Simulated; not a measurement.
# Rh2Si2Sm, r2SCAN: a self-consistent calculation at fixed positions

Program: an electronic-structure code (development build), plane waves with its own PAW datasets. The cell is a known structure type with other elements put in, then strained and with its atoms displaced. It was generated, and needn't be a real material.

## Input

Lengths are in Å, energies in eV and positions fractional. Keys for the starting density, mixing and convergence are left out.

```yaml
crystal:
  lattice:
    - [-0.036949, 3.93632, 0.002548]
    - [4.108202, -0.036949, 0.024486]
    - [2.004856, 1.946483, -4.949385]
  atoms:
    - { symbol: Rh, position: [0.745418, 0.213996, 0.512706] }
    - { symbol: Rh, position: [0.21492, 0.743962, 0.5333] }
    - { symbol: Si, position: [0.349003, 0.35933, 0.266458] }
    - { symbol: Si, position: [0.622247, 0.605552, 0.762923] }
    - { symbol: Sm, position: [0.089315, 0.01563, 0.970972] }
kpoints:
  mp_grid: { grid: [5, 5, 4], shift: [0.5, 0.5, 0.5] }
magnetization:
  spin_polarized: false
scf:
  occupations: { method: fermi_dirac }
  lower_state_search: standard
hamiltonian:
  pseudopotentials: { kind: paw }
  xc: r2scan
basis:
  ecutwfc: 500
```

## Result

- Free energy: -22366.5205 eV per cell, -4473.3041 eV per atom (its zero depends on the PAW datasets)
- Energy extrapolated to zero smearing: -22366.4315 eV per cell
- Valence electrons: 58
- k-points at the start of the run: 50
- Spin: not polarised

Electrons near each atom are the smooth valence density's integral over a sphere (radii in Å: Rh 1.40, Si 1.40, Sm 1.40). The spheres may overlap, only waves up to 11 Å⁻¹ are summed, and the values aren't ionic charges.

| Atom | Electrons |
|---|---|
| Rh 1 | 16.75 |
| Rh 2 | 16.76 |
| Si 3 | 3.94 |
| Si 4 | 4.19 |
| Sm 5 | 13.82 |

Long-wave Fourier components of the smooth valence density, as the integral over the cell of the density times exp(-iG·r), in electrons:

| h k l | d, Å | Re | Im |
|---|---|---|---|
| 0 0 1 | 4.963 | -16.0 | 6.36 |
| 0 1 0 | 3.812 | 10.3 | -1.02 |
| 0 1 1 | 3.779 | 3.96 | 0.87 |
| 1 0 0 | 3.660 | 8.85 | -5.43 |
| 1 0 1 | 3.657 | 6.20 | -3.84 |
| 1 -1 0 | 2.868 | -11.0 | -3.58 |
| 1 1 1 | 2.816 | -11.2 | -5.79 |
| 0 1 -1 | 2.592 | 7.47 | -2.01 |
| 0 1 2 | 2.561 | 12.0 | 1.19 |
| 1 0 -1 | 2.534 | 3.32 | -5.50 |
| 1 0 2 | 2.531 | 7.20 | -1.40 |
| 1 -1 1 | 2.491 | 24.3 | -4.63 |
| 0 0 2 | 2.481 | 22.2 | -2.32 |
| 1 -1 -1 | 2.475 | 22.4 | -1.84 |

This state isn't known to be the ground state. Spin polarisation was switched off, and a magnetic state may lie much lower.
